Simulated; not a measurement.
# Ba2YCu4O8, r2SCAN: a self-consistent calculation at fixed positions

Program: an electronic-structure code (development build), plane waves with its own PAW datasets. The cell is strained, with displaced atoms. It was generated, and needn't be a real material.

## Input

Lengths are in Å, energies in eV and positions fractional. Keys for the starting density, mixing and convergence are left out.

```yaml
crystal:
  lattice:
    - [-3.773992, -0.005967, 0.041303]
    - [-0.00602, -3.790634, 0.077317]
    - [-0.14323, 1.623966, 13.432047]
  atoms:
    - { symbol: Ba, position: [0.506761, 0.638088, 0.272158] }
    - { symbol: Ba, position: [0.501107, 0.366625, 0.72808] }
    - { symbol: "Y", position: [0.508291, 0.501233, 0.998152] }
    - { symbol: Cu, position: [0.994458, 0.220452, 0.426699] }
    - { symbol: Cu, position: [0.009279, 0.785649, 0.574389] }
    - { symbol: Cu, position: [0.997268, 0.049839, 0.121089] }
    - { symbol: Cu, position: [0.990501, 0.937905, 0.874962] }
    - { symbol: O, position: [0.995711, 0.144718, 0.289951] }
    - { symbol: O, position: [0.001091, 0.865997, 0.711144] }
    - { symbol: O, position: [0.503213, 0.042767, 0.107636] }
    - { symbol: O, position: [0.502404, 0.955316, 0.894658] }
    - { symbol: O, position: [0.990361, 0.552306, 0.108494] }
    - { symbol: O, position: [0.997639, 0.4444, 0.894814] }
    - { symbol: O, position: [0.992589, 0.715583, 0.438692] }
    - { symbol: O, position: [0.99005, 0.28715, 0.561829] }
kpoints:
  mp_grid: { grid: [5, 5, 2], shift: [0.5, 0.5, 0.5] }
magnetization:
  spin_polarized: false
scf:
  occupations: { method: methfessel_paxton, width: 0.0206 }
  lower_state_search: "off"
hamiltonian:
  pseudopotentials: { kind: paw }
  xc: r2scan
basis:
  ecutwfc: 500
```

## Result

- Free energy: -46869.4028 eV per cell, -3124.6269 eV per atom (its zero depends on the PAW datasets)
- Energy extrapolated to zero smearing: -46869.4028 eV per cell
- Valence electrons: 155
- k-points at the start of the run: 25
- Spin: not polarised

Electrons near each atom are the smooth valence density's integral over a sphere (radii in Å: Ba 1.40, Y 1.40, Cu 1.40, O 0.95). The spheres may overlap, only waves up to 11 Å⁻¹ are summed, and the values aren't ionic charges.

| Atom | Electrons |
|---|---|
| Ba 1 | 7.41 |
| Ba 2 | 7.41 |
| Y 3 | 9.00 |
| Cu 4 | 19.64 |
| Cu 5 | 19.61 |
| Cu 6 | 19.46 |
| Cu 7 | 19.44 |
| O 8 | 5.70 |
| O 9 | 5.71 |
| O 10 | 5.76 |
| O 11 | 5.77 |
| O 12 | 5.75 |
| O 13 | 5.76 |
| O 14 | 5.72 |
| O 15 | 5.72 |

Long-wave Fourier components of the smooth valence density, as its integral over the cell times exp(-iG·r), in electrons:

| h k l | d, Å | Re | Im |
|---|---|---|---|
| 0 0 1 | 13.460 | 5.92 | 0.42 |
| 0 0 2 | 6.730 | 19.5 | 0.06 |
| 0 0 3 | 4.487 | -22.2 | -0.32 |
| 1 0 0 | 3.773 | 66.8 | 2.65 |
| 0 1 0 | 3.772 | 27.4 | 0.93 |
| 0 1 -1 | 3.731 | 27.9 | 0.58 |
| 1 0 1 | 3.654 | -21.7 | 1.68 |
| 1 0 -1 | 3.613 | -22.8 | 1.09 |
| 0 1 1 | 3.542 | -7.27 | 1.25 |
| 0 1 -2 | 3.441 | -12.3 | 0.63 |
| 0 0 4 | 3.365 | -37.3 | -0.60 |
| 1 0 2 | 3.322 | 17.4 | 0.10 |
| 1 0 -2 | 3.261 | 20.3 | 0.55 |
| 0 1 2 | 3.159 | 5.83 | -1.26 |

This state isn't known to be the ground state.
